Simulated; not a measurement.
# Sr2MoFeO6, a composed functional: a self-consistent calculation at fixed positions

Program: an electronic-structure code (development build), plane waves with its own PAW datasets. The cell matches entry 1526639 of the Crystallography Open Database, at 1.005 times its volume per atom.

## Input

Lengths are in Å, energies in eV and positions fractional. Keys for the starting density, mixing and convergence are left out.

```yaml
crystal:
  lattice:
    - [0.0, 5.581426, 0.0]
    - [5.581426, 0.0, 0.0]
    - [2.790713, 2.790713, -3.959899]
  atoms:
    - { symbol: Sr, position: [0.75, 0.25, 0.5] }
    - { symbol: Sr, position: [0.25, 0.75, 0.5] }
    - { symbol: Mo, position: [0.5, 0.5, 0.0] }
    - { symbol: Fe, position: [0.0, 0.0, 0.0] }
    - { symbol: O, position: [0.235, 0.235, 0.53] }
    - { symbol: O, position: [0.765, 0.765, 0.47] }
    - { symbol: O, position: [0.248, 0.248, 0.0] }
    - { symbol: O, position: [0.248, 0.752, 0.0] }
    - { symbol: O, position: [0.752, 0.752, 0.0] }
    - { symbol: O, position: [0.752, 0.248, 0.0] }
kpoints:
  mp_grid: { grid: [4, 4, 5], shift: [0.0, 0.0, 0.5] }
magnetization:
  spin_polarized: false
scf:
  occupations: { method: gaussian, width: 0.0113 }
  lower_state_search: "off"
hamiltonian:
  pseudopotentials: { kind: paw }
  xc: { exchange: { b88: 0.18, rpw86: 0.82 }, correlation: pbe }
basis:
  ecutwfc: 420
```

## Result

- Free energy: -20091.4812 eV per cell, -2009.1481 eV per atom (its zero depends on the PAW datasets)
- Energy extrapolated to zero smearing: -20091.4812 eV per cell
- Valence electrons: 86
- k-points at the start of the run: 27
- Spin: not polarised

Electrons near each atom are the smooth valence density's integral over a sphere (radii in Å: Sr 1.40, Mo 1.40, Fe 1.40, O 0.95). The spheres may overlap, only waves up to 11 Å⁻¹ are summed, and the values aren't ionic charges.

| Atom | Electrons |
|---|---|
| Sr 1 | 8.02 |
| Sr 2 | 8.02 |
| Mo 3 | 13.03 |
| Fe 4 | 16.82 |
| O 5 | 5.70 |
| O 6 | 5.70 |
| O 7 | 5.70 |
| O 8 | 5.70 |
| O 9 | 5.70 |
| O 10 | 5.70 |

Long-wave Fourier components of the smooth valence density, as its integral over the cell times exp(-iG·r), in electrons:

| h k l | d, Å | Re | Im |
|---|---|---|---|
| 0 1 0 | 4.562 | 4.46 | 0.00 |
| 0 1 1 | 4.562 | 4.46 | 0.00 |
| 1 0 0 | 4.562 | 4.46 | 0.00 |
| 1 0 1 | 4.562 | 4.46 | 0.00 |
| 0 0 1 | 3.960 | 20.5 | 0.00 |
| 1 1 1 | 3.947 | 20.4 | 0.00 |
| 1 -1 0 | 3.947 | 20.4 | 0.00 |
| 1 1 0 | 2.795 | 17.8 | 0.00 |
| 1 1 2 | 2.795 | 17.8 | 0.00 |
| 1 -1 1 | 2.795 | 17.8 | 0.00 |
| 1 -1 -1 | 2.795 | 17.8 | 0.00 |
| 0 2 1 | 2.791 | 17.7 | 0.00 |
| 2 0 1 | 2.791 | 17.7 | 0.00 |
| 0 1 2 | 2.386 | 2.12 | 0.00 |

This state isn't known to be the ground state.
